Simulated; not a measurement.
# P11Ag3, a composed functional: a self-consistent calculation at fixed positions

Program: an electronic-structure code (development build), plane waves with its own PAW datasets. The cell is strained, with displaced atoms. It was generated, and needn't be a real material.

## Input

Lengths are in Å, energies in eV and positions fractional. Keys for the starting density, mixing and convergence are left out.

```yaml
crystal:
  lattice:
    - [6.487622, 3.770947, 0.002076]
    - [6.511249, -3.811598, 0.001122]
    - [3.187944, -0.010705, -5.764464]
  atoms:
    - { symbol: P, position: [0.719165, 0.234788, 0.560257] }
    - { symbol: P, position: [0.211426, 0.760659, 0.528926] }
    - { symbol: P, position: [0.410917, 0.927472, 0.244665] }
    - { symbol: P, position: [0.951474, 0.413385, 0.246382] }
    - { symbol: Ag, position: [0.719608, 0.684034, 0.035925] }
    - { symbol: P, position: [0.193085, 0.221443, 0.044174] }
    - { symbol: P, position: [0.654821, 0.174997, 0.287189] }
    - { symbol: P, position: [0.189686, 0.64533, 0.261188] }
    - { symbol: Ag, position: [0.397305, 0.422242, 0.792308] }
    - { symbol: Ag, position: [0.014412, 0.020149, 0.992595] }
    - { symbol: P, position: [0.39224, 0.053699, 0.504564] }
    - { symbol: P, position: [0.077376, 0.373526, 0.525548] }
    - { symbol: P, position: [0.521241, 0.509629, 0.046974] }
    - { symbol: P, position: [0.912414, 0.908364, 0.736005] }
kpoints:
  mp_grid: { grid: [3, 3, 3], shift: [0.0, 0.0, 0.0] }
magnetization:
  spin_polarized: false
scf:
  occupations: { method: fermi_dirac }
  lower_state_search: "off"
hamiltonian:
  pseudopotentials: { kind: paw }
  xc: { exchange: r2scan, correlation: pbe }
basis:
  ecutwfc: 500
```

## Result

- Free energy: -31160.8407 eV per cell, -2225.7743 eV per atom (its zero depends on the PAW datasets)
- Energy extrapolated to zero smearing: -31160.8334 eV per cell
- Valence electrons: 112
- k-points at the start of the run: 14
- Spin: not polarised

Electrons near each atom are the smooth valence density's integral over a sphere (radii in Å: P 1.39, Ag 1.40). The spheres may overlap, only waves up to 11 Å⁻¹ are summed, and the values aren't ionic charges.

| Atom | Electrons |
|---|---|
| P 1 | 4.71 |
| P 2 | 4.92 |
| P 3 | 4.88 |
| P 4 | 5.00 |
| Ag 5 | 18.37 |
| P 6 | 4.98 |
| P 7 | 4.66 |
| P 8 | 4.64 |
| Ag 9 | 18.30 |
| Ag 10 | 18.03 |
| P 11 | 4.60 |
| P 12 | 4.50 |
| P 13 | 4.67 |
| P 14 | 4.83 |

Long-wave Fourier components of the smooth valence density, as its integral over the cell times exp(-iG·r), in electrons:

| h k l | d, Å | Re | Im |
|---|---|---|---|
| 0 1 0 | 6.325 | -3.85 | -0.80 |
| 1 0 0 | 6.294 | 1.23 | -1.68 |
| 0 0 1 | 5.765 | 29.1 | 2.87 |
| 1 1 0 | 5.688 | 11.2 | 2.68 |
| 1 1 1 | 5.635 | -15.9 | 2.00 |
| 0 1 1 | 4.980 | 9.97 | 3.37 |
| 1 0 1 | 4.963 | 16.2 | 4.99 |
| 1 -1 0 | 3.791 | 33.9 | -0.24 |
| 0 1 -1 | 3.784 | -5.95 | 17.1 |
| 1 0 -1 | 3.778 | -1.72 | 17.5 |
| 1 2 1 | 3.717 | 32.5 | -16.5 |
| 2 1 1 | 3.697 | 30.6 | -15.4 |
| 1 2 0 | 3.399 | 20.9 | -19.2 |
| 2 1 0 | 3.385 | 19.6 | -21.0 |

This state isn't known to be the ground state.
